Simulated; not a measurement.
# Li4Ge6Nd6, PBEsol: a self-consistent calculation at fixed positions

Program: an electronic-structure code (development build), plane waves with its own PAW datasets. The cell is a known structure type with other elements put in, at an estimated volume. It was generated, and needn't be a real material.

## Input

Lengths are in Å, energies in eV and positions fractional. Keys for the starting density, mixing and convergence are left out.

```yaml
crystal:
  lattice:
    - [4.110024, 0.0, 0.0]
    - [2.055012, -5.437295, 0.0]
    - [0.0, 0.0, -14.587939]
  atoms:
    - { symbol: Li, position: [0.711, 0.578, 0.92] }
    - { symbol: Li, position: [0.289, 0.422, 0.42] }
    - { symbol: Li, position: [0.289, 0.422, 0.08] }
    - { symbol: Li, position: [0.711, 0.578, 0.58] }
    - { symbol: Ge, position: [0.127, 0.746, 0.956] }
    - { symbol: Ge, position: [0.873, 0.254, 0.456] }
    - { symbol: Ge, position: [0.873, 0.254, 0.044] }
    - { symbol: Ge, position: [0.127, 0.746, 0.544] }
    - { symbol: Nd, position: [0.428, 0.144, 0.895] }
    - { symbol: Nd, position: [0.572, 0.856, 0.395] }
    - { symbol: Nd, position: [0.572, 0.856, 0.105] }
    - { symbol: Nd, position: [0.428, 0.144, 0.605] }
    - { symbol: Nd, position: [0.138, 0.724, 0.75] }
    - { symbol: Nd, position: [0.862, 0.276, 0.25] }
    - { symbol: Ge, position: [0.836, 0.328, 0.75] }
    - { symbol: Ge, position: [0.164, 0.672, 0.25] }
kpoints:
  mp_grid: { grid: [5, 4, 2], shift: [0.5, 0.0, 0.5] }
magnetization:
  spin_polarized: false
scf:
  occupations: { method: fermi_dirac }
  lower_state_search: "off"
hamiltonian:
  pseudopotentials: { kind: paw }
  xc: pbesol
basis:
  ecutwfc: 420
```

## Result

- Free energy: -69747.5247 eV per cell, -4359.2203 eV per atom (its zero depends on the PAW datasets)
- Energy extrapolated to zero smearing: -69745.8043 eV per cell
- Valence electrons: 180
- k-points at the start of the run: 11
- Spin: not polarised

Electrons near each atom are the smooth valence density's integral over a sphere (radii in Å: Li 1.40, Ge 1.40, Nd 1.40). The spheres may overlap, only waves up to 11 Å⁻¹ are summed, and the values aren't ionic charges.

| Atom | Electrons |
|---|---|
| Li 1 | 3.27 |
| Li 2 | 3.27 |
| Li 3 | 3.27 |
| Li 4 | 3.27 |
| Ge 5 | 13.09 |
| Ge 6 | 13.09 |
| Ge 7 | 13.09 |
| Ge 8 | 13.09 |
| Nd 9 | 11.61 |
| Nd 10 | 11.61 |
| Nd 11 | 11.61 |
| Nd 12 | 11.61 |
| Nd 13 | 11.56 |
| Nd 14 | 11.56 |
| Ge 15 | 13.02 |
| Ge 16 | 13.02 |

Long-wave Fourier components of the smooth valence density, as its integral over the cell times exp(-iG·r), in electrons:

| h k l | d, Å | Re | Im |
|---|---|---|---|
| 0 0 2 | 7.294 | 12.0 | 0.00 |
| 0 1 0 | 5.437 | 1.27 | 0.00 |
| 0 1 1 | 5.095 | 5.53 | 0.00 |
| 0 1 -1 | 5.095 | -5.53 | 0.00 |
| 0 1 2 | 4.359 | 14.5 | 0.00 |
| 0 1 -2 | 4.359 | 14.5 | 0.00 |
| 1 0 0 | 3.845 | 20.6 | 0.00 |
| 1 1 0 | 3.845 | 20.6 | 0.00 |
| 1 0 1 | 3.718 | 7.30 | 0.00 |
| 1 0 -1 | 3.718 | -7.30 | 0.00 |
| 1 1 1 | 3.718 | -7.30 | 0.00 |
| 1 1 -1 | 3.718 | 7.30 | 0.00 |
| 0 0 4 | 3.647 | 25.0 | 0.00 |
| 0 1 3 | 3.625 | -15.7 | 0.00 |

This state isn't known to be the ground state.
